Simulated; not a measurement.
# Ba2S6Ta2, PBE: a self-consistent calculation at fixed positions

Program: an electronic-structure code (development build), plane waves with its own PAW datasets. The cell is a slab in vacuum. It was generated, and needn't be a real material.

## Input

Lengths are in Å, energies in eV and positions fractional. Keys for the starting density, mixing and convergence are left out.

```yaml
crystal:
  lattice:
    - [6.79265, 0.0, 0.0]
    - [-0.004848, -5.513903, 0.0]
    - [0.0, 0.0, 13.010914]
  atoms:
    - { symbol: Ba, position: [0.5634, 0.730509, 0.114882] }
    - { symbol: Ba, position: [0.053432, 0.29147, 0.260912] }
    - { symbol: S, position: [0.29079, 0.253938, 0.041021] }
    - { symbol: S, position: [0.055833, 0.756203, 0.093693] }
    - { symbol: S, position: [0.80296, 0.295737, 0.029198] }
    - { symbol: S, position: [0.317989, 0.777114, 0.332844] }
    - { symbol: S, position: [0.571064, 0.229946, 0.254623] }
    - { symbol: S, position: [0.805424, 0.782067, 0.35055] }
    - { symbol: Ta, position: [0.565275, 0.01, 0.429176] }
    - { symbol: Ta, position: [0.576579, 0.543534, 0.423344] }
kpoints:
  mp_grid: { grid: [3, 3, 1], shift: [0.5, 0.5, 0.0] }
magnetization:
  spin_polarized: false
scf:
  occupations: { method: fermi_dirac }
  lower_state_search: "off"
hamiltonian:
  pseudopotentials: { kind: paw }
  xc: pbe
basis:
  ecutwfc: 420
```

## Result

- Free energy: -37177.4124 eV per cell, -3717.7412 eV per atom (its zero depends on the PAW datasets)
- Energy extrapolated to zero smearing: -37177.1915 eV per cell
- Valence electrons: 82
- k-points at the start of the run: 5
- Spin: not polarised

Electrons near each atom are the smooth valence density's integral over a sphere (radii in Å: Ba 1.40, S 1.32, Ta 1.40). The spheres may overlap, only waves up to 11 Å⁻¹ are summed, and the values aren't ionic charges.

| Atom | Electrons |
|---|---|
| Ba 1 | 7.32 |
| Ba 2 | 7.31 |
| S 3 | 4.91 |
| S 4 | 4.96 |
| S 5 | 4.93 |
| S 6 | 5.37 |
| S 7 | 5.24 |
| S 8 | 5.60 |
| Ta 9 | 11.29 |
| Ta 10 | 11.28 |

Long-wave Fourier components of the smooth valence density, as its integral over the cell times exp(-iG·r), in electrons:

| h k l | d, Å | Re | Im |
|---|---|---|---|
| 0 0 1 | 13.011 | -6.07 | -47.5 |
| 1 0 0 | 6.793 | -19.5 | 10.5 |
| 0 0 2 | 6.505 | 8.42 | 11.5 |
| 1 0 1 | 6.021 | 20.6 | 0.56 |
| 1 0 -1 | 6.021 | 12.0 | -16.6 |
| 0 1 0 | 5.514 | -1.26 | 2.33 |
| 0 1 1 | 5.077 | -0.52 | -5.82 |
| 0 1 -1 | 5.077 | -5.67 | -6.87 |
| 1 0 2 | 4.698 | -16.8 | -5.87 |
| 1 0 -2 | 4.698 | -3.66 | 17.2 |
| 0 0 3 | 4.337 | 8.59 | -23.2 |
| 1 -1 0 | 4.283 | 0.02 | 3.82 |
| 1 1 0 | 4.279 | -3.73 | -5.68 |
| 0 1 2 | 4.206 | -2.16 | 4.41 |

This state isn't known to be the ground state.
